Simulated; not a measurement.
# Ge2Ba2P4O16, a composed functional: a self-consistent calculation at fixed positions

Program: an electronic-structure code (development build), plane waves with its own PAW datasets. The cell is a slab in vacuum. It was generated, and needn't be a real material.

## Input

Lengths are in Å, energies in eV and positions fractional. Keys for the starting density, mixing and convergence are left out.

```yaml
crystal:
  lattice:
    - [4.886857, 0.0, 0.0]
    - [1.990002, -4.430197, 0.0]
    - [0.0, 0.0, 28.035656]
  atoms:
    - { symbol: Ge, position: [0.964745, 0.98057, 0.083636] }
    - { symbol: Ge, position: [0.865611, 0.905656, 0.363865] }
    - { symbol: Ba, position: [0.915065, 0.927824, 0.22246] }
    - { symbol: Ba, position: [0.767509, 0.876999, 0.517255] }
    - { symbol: P, position: [0.327325, 0.331186, 0.14015] }
    - { symbol: P, position: [0.197567, 0.233744, 0.423658] }
    - { symbol: P, position: [0.646113, 0.590036, 0.027123] }
    - { symbol: P, position: [0.499561, 0.526223, 0.311395] }
    - { symbol: O, position: [0.205406, 0.222273, 0.098295] }
    - { symbol: O, position: [0.110012, 0.105505, 0.377167] }
    - { symbol: O, position: [0.732641, 0.736855, 0.068704] }
    - { symbol: O, position: [0.61524, 0.709117, 0.350987] }
    - { symbol: O, position: [0.248955, 0.271431, 0.195031] }
    - { symbol: O, position: [0.1735, 0.164614, 0.474921] }
    - { symbol: O, position: [0.590886, 0.614166, 0.26477] }
    - { symbol: O, position: [0.487401, 0.557768, 0.548815] }
    - { symbol: O, position: [0.661772, 0.141792, 0.130848] }
    - { symbol: O, position: [0.580529, 0.133181, 0.410655] }
    - { symbol: O, position: [0.756326, 0.279532, 0.033708] }
    - { symbol: O, position: [0.666616, 0.188171, 0.316369] }
    - { symbol: O, position: [0.243089, 0.717476, 0.030183] }
    - { symbol: O, position: [0.094406, 0.663473, 0.318461] }
    - { symbol: O, position: [0.188477, 0.678608, 0.132582] }
    - { symbol: O, position: [0.07274, 0.612997, 0.420655] }
kpoints:
  mp_grid: { grid: [4, 4, 1], shift: [0.0, 0.5, 0.0] }
magnetization:
  spin_polarized: false
scf:
  occupations: { method: gaussian, width: 0.126 }
  lower_state_search: "off"
hamiltonian:
  pseudopotentials: { kind: paw }
  xc: { exchange: { pbe: 0.78, slater: 0.22 }, correlation: lda }
basis:
  ecutwfc: 420
```

## Result

- Free energy: -32718.1830 eV per cell, -1363.2576 eV per atom (its zero depends on the PAW datasets)
- Energy extrapolated to zero smearing: -32718.1063 eV per cell
- Valence electrons: 164
- k-points at the start of the run: 8
- Spin: not polarised

Electrons near each atom are the smooth valence density's integral over a sphere (radii in Å: Ge 1.40, Ba 1.40, P 1.39, O 0.95). The spheres may overlap, only waves up to 11 Å⁻¹ are summed, and the values aren't ionic charges.

| Atom | Electrons |
|---|---|
| Ge 1 | 13.45 |
| Ge 2 | 14.42 |
| Ba 3 | 7.29 |
| Ba 4 | 7.27 |
| P 5 | 9.38 |
| P 6 | 8.16 |
| P 7 | 8.18 |
| P 8 | 8.47 |
| O 9 | 5.95 |
| O 10 | 5.89 |
| O 11 | 5.91 |
| O 12 | 5.85 |
| O 13 | 5.75 |
| O 14 | 5.88 |
| O 15 | 5.90 |
| O 16 | 5.36 |
| O 17 | 5.96 |
| O 18 | 5.74 |
| O 19 | 6.06 |
| O 20 | 5.99 |
| O 21 | 5.60 |
| O 22 | 5.76 |
| O 23 | 5.92 |
| O 24 | 5.74 |

Long-wave Fourier components of the smooth valence density, as its integral over the cell times exp(-iG·r), in electrons:

| h k l | d, Å | Re | Im |
|---|---|---|---|
| 0 0 1 | 28.036 | -6.51 | -91.4 |
| 0 0 2 | 14.018 | 20.3 | -2.48 |
| 0 0 3 | 9.345 | 11.0 | -45.7 |
| 0 0 4 | 7.009 | -20.7 | -32.5 |
| 0 0 5 | 5.607 | -10.7 | 5.99 |
| 0 0 6 | 4.673 | -3.45 | -21.5 |
| 1 0 0 | 4.458 | 14.1 | 10.6 |
| 0 1 0 | 4.430 | 17.3 | 8.27 |
| 1 0 1 | 4.402 | 10.3 | -13.8 |
| 1 0 -1 | 4.402 | -0.85 | 8.41 |
| 0 1 1 | 4.376 | 0.95 | -15.4 |
| 0 1 -1 | 4.376 | -4.84 | 9.37 |
| 1 0 2 | 4.248 | -3.64 | 0.36 |
| 1 0 -2 | 4.248 | 14.0 | -1.46 |

This state isn't known to be the ground state.
